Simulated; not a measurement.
# Cu2Te2, r2SCAN: a self-consistent calculation at fixed positions

Program: an electronic-structure code (development build), plane waves with its own PAW datasets. The cell is a known structure type with other elements put in, at an estimated volume. It was generated, and needn't be a real material.

## Input

Lengths are in Å, energies in eV and positions fractional. Keys for the starting density, mixing and convergence are left out.

```yaml
crystal:
  lattice:
    - [2.87698016, 2.87698016, 0.0]
    - [-2.87698016, 2.87698016, 0.0]
    - [0.0, 0.0, 5.75396033]
  atoms:
    - { symbol: Cu, position: [0.0, 0.0, 0.0], spin: 1.0 }
    - { symbol: Cu, position: [0.5, 0.5, 0.5], spin: 1.0 }
    - { symbol: Te, position: [0.0, 0.0, 0.5] }
    - { symbol: Te, position: [0.5, 0.5, 0.0] }
kpoints:
  mp_grid: { grid: [5, 5, 3], shift: [0.5, 0.5, 0.5] }
magnetization:
  spin_polarized: true
scf:
  occupations: { method: fermi_dirac }
hamiltonian:
  pseudopotentials: { kind: paw }
  xc: r2scan
basis:
  ecutwfc: 500
```

## Result

- Free energy: -27251.6851 eV per cell, -6812.9213 eV per atom (its zero depends on the PAW datasets)
- Energy extrapolated to zero smearing: -27251.6445 eV per cell
- Valence electrons: 70
- k-points at the start of the run: 12
- Spin: collinear, with every site's spin moment under 0.01 μB

Electrons near each atom are the smooth valence density's integral over a sphere (radii in Å: Cu 1.40, Te 1.40). The spheres may overlap, only waves up to 11 Å⁻¹ are summed, and the values aren't ionic charges.

| Atom | Electrons |
|---|---|
| Cu 1 | 18.19 |
| Cu 2 | 18.19 |
| Te 3 | 13.96 |
| Te 4 | 13.96 |

Long-wave Fourier components of the smooth valence density, as the integral over the cell of the density times exp(-iG·r), in electrons:

| h k l | d, Å | Re | Im |
|---|---|---|---|
| 0 1 1 | 3.322 | 9.99 | 0.00 |
| 0 1 -1 | 3.322 | 9.99 | 0.00 |
| 1 0 1 | 3.322 | 9.99 | 0.00 |
| 1 0 -1 | 3.322 | 9.99 | 0.00 |
| 0 0 2 | 2.877 | 46.5 | 0.00 |
| 1 1 0 | 2.877 | 46.5 | 0.00 |
| 1 -1 0 | 2.877 | 46.5 | 0.00 |
| 1 1 2 | 2.034 | 35.4 | 0.00 |
| 1 1 -2 | 2.034 | 35.4 | 0.00 |
| 1 -1 2 | 2.034 | 35.4 | 0.00 |
| 1 -1 -2 | 2.034 | 35.4 | 0.00 |
| 0 2 0 | 2.034 | 35.4 | 0.00 |
| 2 0 0 | 2.034 | 35.4 | 0.00 |
| 0 1 3 | 1.735 | 10.5 | 0.00 |

This state isn't known to be the ground state.
